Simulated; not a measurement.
# S4Li2Nb2, r2SCAN with spin-orbit coupling: a self-consistent calculation at fixed positions

Program: an electronic-structure code (development build), plane waves with its own PAW datasets. The cell matches entry 1538423 of the Crystallography Open Database, at 1.021 times its volume per atom.

## Input

Lengths are in Å, energies in eV and positions fractional. Keys for the starting density, mixing and convergence are left out.

```yaml
crystal:
  lattice:
    - [1.677104, 2.904829, 0.0]
    - [-1.677104, 2.904829, 0.0]
    - [0.0, 0.0, 12.98988]
  atoms:
    - { symbol: S, position: [0.3333, 0.3334, 0.128] }
    - { symbol: S, position: [0.6666, 0.6667, 0.628] }
    - { symbol: S, position: [0.3333, 0.3334, 0.372] }
    - { symbol: S, position: [0.6667, 0.6667, 0.872] }
    - { symbol: Li, position: [0.0, 0.0, 0.0] }
    - { symbol: Li, position: [0.0, 0.0, 0.5] }
    - { symbol: Nb, position: [0.0, 0.0, 0.25], spin: 1, spin_axis: [0.0, 0.0, 1.0] }
    - { symbol: Nb, position: [0.0, 0.0, 0.75], spin: 1, spin_axis: [0.0, 0.0, 1.0] }
kpoints:
  mp_grid: { grid: [6, 6, 2], shift: [0.0, 0.0, 0.0] }
magnetization:
  noncollinear: true
  spin_orbit: true
scf:
  occupations: { method: fermi_dirac }
hamiltonian:
  pseudopotentials: { kind: paw_fr }
  xc: r2scan
basis:
  ecutwfc: 500
```

## Result

- Free energy: -13160.8785 eV per cell, -1645.1098 eV per atom (its zero depends on the PAW datasets)
- Energy extrapolated to zero smearing: -13160.8779 eV per cell
- Valence electrons: 56
- k-points at the start of the run: 42
- Spin: spinor wavefunctions, with every site's spin moment under 0.01 μB

Electrons near each atom are the smooth valence density's integral over a sphere (radii in Å: S 1.32, Li 1.40, Nb 1.40). The spheres may overlap, only waves up to 11 Å⁻¹ are summed, and the values aren't ionic charges.

| Atom | Electrons |
|---|---|
| S 1 | 5.57 |
| S 2 | 5.57 |
| S 3 | 5.57 |
| S 4 | 5.57 |
| Li 5 | 2.83 |
| Li 6 | 2.83 |
| Nb 7 | 11.42 |
| Nb 8 | 11.42 |

Long-wave Fourier components of the smooth valence density, as its integral over the cell times exp(-iG·r), in electrons:

| h k l | d, Å | Re | Im |
|---|---|---|---|
| 0 0 2 | 6.495 | -17.8 | 0.00 |
| 0 0 4 | 3.248 | 6.49 | 0.00 |
| 0 1 0 | 2.905 | 11.6 | 0.00 |
| 1 0 0 | 2.905 | 11.6 | 0.00 |
| 1 1 0 | 2.905 | 11.6 | 0.00 |
| 0 1 1 | 2.835 | -5.92 | 0.00 |
| 0 1 -1 | 2.835 | 5.92 | 0.00 |
| 1 0 1 | 2.835 | -5.92 | 0.00 |
| 1 0 -1 | 2.835 | 5.92 | 0.00 |
| 1 1 1 | 2.835 | 5.92 | 0.00 |
| 1 1 -1 | 2.835 | -5.92 | 0.00 |
| 0 1 2 | 2.652 | -7.97 | 0.00 |
| 0 1 -2 | 2.652 | -7.97 | 0.00 |
| 1 0 2 | 2.652 | -7.97 | 0.00 |

This state isn't known to be the ground state.
